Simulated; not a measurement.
# As2Cd2Ca, r2SCAN: a self-consistent calculation at fixed positions

Program: an electronic-structure code (development build), plane waves with its own PAW datasets. The cell is a slab in vacuum. It was generated, and needn't be a real material.

## Input

Lengths are in Å, energies in eV and positions fractional. Keys for the starting density, mixing and convergence are left out.

```yaml
crystal:
  lattice:
    - [4.503634, 0.0, 0.0]
    - [-2.3507, -8.349603, 0.0]
    - [0.0, 0.0, 19.03535659]
  atoms:
    - { symbol: As, position: [0.357535, 0.96268, 0.55346253] }
    - { symbol: As, position: [0.02501, 0.381845, 0.53585968] }
    - { symbol: Cd, position: [0.616648, 0.408193, 0.4488399] }
    - { symbol: Cd, position: [0.226317, 0.681361, 0.45881234] }
    - { symbol: Ca, position: [0.920034, 0.054933, 0.44653747] }
kpoints:
  mp_grid: { grid: [4, 2, 1], shift: [0.5, 0.0, 0.0] }
magnetization:
  spin_polarized: false
scf:
  occupations: { method: fermi_dirac }
  lower_state_search: "off"
hamiltonian:
  pseudopotentials: { kind: paw }
  xc: r2scan
efield:
  axis: 3
  dipole_correction: true
  amplitude: -0.156
basis:
  ecutwfc: 500
```

## Result

- Free energy: -28084.6045 eV per cell, -5616.9209 eV per atom (its zero depends on the PAW datasets)
- Energy extrapolated to zero smearing: -28084.5104 eV per cell
- Valence electrons: 80
- k-points at the start of the run: 4
- Spin: not polarised

Electrons near each atom are the smooth valence density's integral over a sphere (radii in Å: As 1.40, Cd 1.40, Ca 1.40). The spheres may overlap, only waves up to 11 Å⁻¹ are summed, and the values aren't ionic charges.

| Atom | Electrons |
|---|---|
| As 1 | 13.68 |
| As 2 | 13.79 |
| Cd 3 | 18.68 |
| Cd 4 | 18.58 |
| Ca 5 | 8.30 |

Long-wave Fourier components of the smooth valence density, as its integral over the cell times exp(-iG·r), in electrons:

| h k l | d, Å | Re | Im |
|---|---|---|---|
| 0 0 1 | 19.035 | -75.6 | -6.12 |
| 0 0 2 | 9.518 | 63.3 | 11.2 |
| 0 1 0 | 8.350 | -12.0 | -2.38 |
| 0 1 1 | 7.646 | 12.9 | 8.72 |
| 0 1 -1 | 7.646 | 10.5 | -4.32 |
| 0 0 3 | 6.345 | -45.7 | -14.5 |
| 0 1 2 | 6.277 | -13.5 | -13.6 |
| 0 1 -2 | 6.277 | -8.55 | 10.2 |
| 0 1 3 | 5.052 | 13.7 | 16.4 |
| 0 1 -3 | 5.052 | 5.99 | -14.4 |
| 0 0 4 | 4.759 | 25.9 | 15.8 |
| 1 -1 0 | 4.361 | -24.0 | -3.81 |
| 1 0 0 | 4.335 | 0.90 | -13.2 |
| 1 -1 1 | 4.251 | 21.3 | -0.32 |

This state isn't known to be the ground state.
